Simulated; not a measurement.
# EuSi2Al2, PBE: a self-consistent calculation at fixed positions

Program: an electronic-structure code (development build), plane waves with its own PAW datasets. The cell is strained, with displaced atoms. It was generated, and needn't be a real material.

## Input

Lengths are in Å, energies in eV and positions fractional. Keys for the starting density, mixing and convergence are left out.

```yaml
crystal:
  lattice:
    - [2.162783, 3.667705, 0.030047]
    - [-1.967147, 3.554754, -0.000902]
    - [0.053734, 0.029215, 7.358329]
  atoms:
    - { symbol: Eu, position: [0.992892, 0.028451, 0.99745] }
    - { symbol: Si, position: [0.327903, 0.318817, 0.27491] }
    - { symbol: Si, position: [0.683936, 0.660889, 0.719477] }
    - { symbol: Al, position: [0.309424, 0.349234, 0.630709] }
    - { symbol: Al, position: [0.646561, 0.685309, 0.366676] }
kpoints:
  mp_grid: { grid: [5, 5, 3], shift: [0.5, 0.0, 0.0] }
magnetization:
  spin_polarized: true
scf:
  occupations: { method: fermi_dirac }
hamiltonian:
  pseudopotentials: { kind: paw }
  xc: pbe
basis:
  ecutwfc: 420
```

## Result

- Free energy: -11114.6226 eV per cell, -2222.9245 eV per atom (its zero depends on the PAW datasets)
- Energy extrapolated to zero smearing: -11114.5771 eV per cell
- Valence electrons: 31
- k-points at the start of the run: 38
- Spin: collinear
- Total spin moment of the cell: about 6.9 μB

Electrons near each atom are the smooth valence density's integral over a sphere (radii in Å: Eu 1.40, Si 1.40, Al 1.40). The spheres may overlap, only waves up to 11 Å⁻¹ are summed, and the values aren't ionic charges. The spin moments are the program's own, from other spheres that don't overlap.

| Atom | Electrons | Spin moment, μB |
|---|---|---|
| Eu 1 | 14.78 | 6.70 |
| Si 2 | 3.48 | -0.02 |
| Si 3 | 3.48 | -0.02 |
| Al 4 | 2.17 | 0.00 |
| Al 5 | 2.18 | 0.00 |

Long-wave Fourier components of the smooth valence density, as its integral over the cell times exp(-iG·r), in electrons:

| h k l | d, Å | Re | Im |
|---|---|---|---|
| 0 0 1 | 7.358 | 10.9 | 0.19 |
| 0 0 2 | 3.679 | 7.74 | 0.25 |
| 1 0 0 | 3.668 | 8.79 | 0.45 |
| 1 1 0 | 3.607 | 8.09 | -1.59 |
| 0 1 0 | 3.500 | 8.42 | -1.98 |
| 1 0 1 | 3.305 | 9.48 | 0.89 |
| 1 0 -1 | 3.261 | 12.7 | 0.07 |
| 1 1 1 | 3.248 | 12.4 | -1.13 |
| 1 1 -1 | 3.229 | 9.58 | -1.54 |
| 0 1 -1 | 3.171 | 12.0 | -1.78 |
| 0 1 1 | 3.150 | 9.10 | -1.94 |
| 1 0 2 | 2.619 | 9.16 | 0.57 |
| 1 1 2 | 2.585 | 9.07 | -0.80 |
| 1 0 -2 | 2.576 | 8.83 | 0.17 |

This state isn't known to be the ground state.
